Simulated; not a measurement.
# Sr2O6NH3, a composed functional: a self-consistent calculation at fixed positions

Program: an electronic-structure code (development build), plane waves with its own PAW datasets. The cell comes from a database entry, at a slightly scaled volume.

## Input

Lengths are in Å, energies in eV and positions fractional. Keys for the starting density, mixing and convergence are left out.

```yaml
crystal:
  lattice:
    - [3.270486, 5.664646, 0.0]
    - [-3.270486, 5.664646, 0.0]
    - [0.0, 0.0, 3.524698]
  atoms:
    - { symbol: Sr, position: [0.6667, 0.6666, 0.0] }
    - { symbol: Sr, position: [0.3333, 0.3334, 0.0] }
    - { symbol: O, position: [0.0, 0.19, 0.0] }
    - { symbol: O, position: [0.19, 0.81, 0.0] }
    - { symbol: O, position: [0.81, 0.0, 0.0] }
    - { symbol: "N", position: [0.0, 0.0, 0.0] }
    - { symbol: O, position: [0.4532, 0.0, 0.5] }
    - { symbol: O, position: [0.0, 0.5468, 0.5] }
    - { symbol: O, position: [0.5468, 0.4532, 0.5] }
    - { symbol: H, position: [0.306194, 0.000237, 0.5] }
    - { symbol: H, position: [0.000237, 0.693569, 0.5] }
    - { symbol: H, position: [0.693569, 0.306194, 0.5] }
kpoints:
  mp_grid: { grid: [3, 3, 5], shift: [0.0, 0.0, 0.0] }
magnetization:
  spin_polarized: false
scf:
  occupations: { method: fermi_dirac }
  lower_state_search: "off"
hamiltonian:
  pseudopotentials: { kind: paw }
  xc: { exchange: { rpbe: 0.57, rpw86: 0.43 }, correlation: pbe }
basis:
  ecutwfc: 420
```

## Result

- Free energy: -10992.4901 eV per cell, -916.0408 eV per atom (its zero depends on the PAW datasets)
- Energy extrapolated to zero smearing: -10992.4901 eV per cell
- Valence electrons: 64
- k-points at the start of the run: 15
- Spin: not polarised

Electrons near each atom are the smooth valence density's integral over a sphere (radii in Å: Sr 1.40, O 0.95, N 1.02, H 0.66). The spheres may overlap, only waves up to 11 Å⁻¹ are summed, and the values aren't ionic charges.

| Atom | Electrons |
|---|---|
| Sr 1 | 8.08 |
| Sr 2 | 8.08 |
| O 3 | 6.02 |
| O 4 | 6.02 |
| O 5 | 6.02 |
| N 6 | 6.87 |
| O 7 | 5.86 |
| O 8 | 5.86 |
| O 9 | 5.86 |
| H 10 | 1.09 |
| H 11 | 1.09 |
| H 12 | 1.09 |

Long-wave Fourier components of the smooth valence density, as its integral over the cell times exp(-iG·r), in electrons:

| h k l | d, Å | Re | Im |
|---|---|---|---|
| 1 0 0 | 5.665 | 1.06 | 0.00 |
| 0 1 0 | 5.665 | 1.05 | 0.00 |
| 1 1 0 | 5.665 | 1.06 | 0.00 |
| 0 0 1 | 3.525 | 12.1 | 0.00 |
| 1 -1 0 | 3.271 | 7.34 | -1.49 |
| 2 1 0 | 3.271 | 7.34 | 1.49 |
| 1 2 0 | 3.271 | 7.34 | -1.49 |
| 0 1 1 | 2.993 | 10.0 | 0.00 |
| 0 1 -1 | 2.993 | 10.0 | 0.00 |
| 1 0 1 | 2.993 | 10.0 | 0.00 |
| 1 0 -1 | 2.993 | 10.0 | 0.00 |
| 1 1 1 | 2.993 | 10.0 | 0.00 |
| 1 1 -1 | 2.993 | 10.0 | 0.00 |
| 2 0 0 | 2.832 | 7.83 | 0.00 |

This state isn't known to be the ground state.
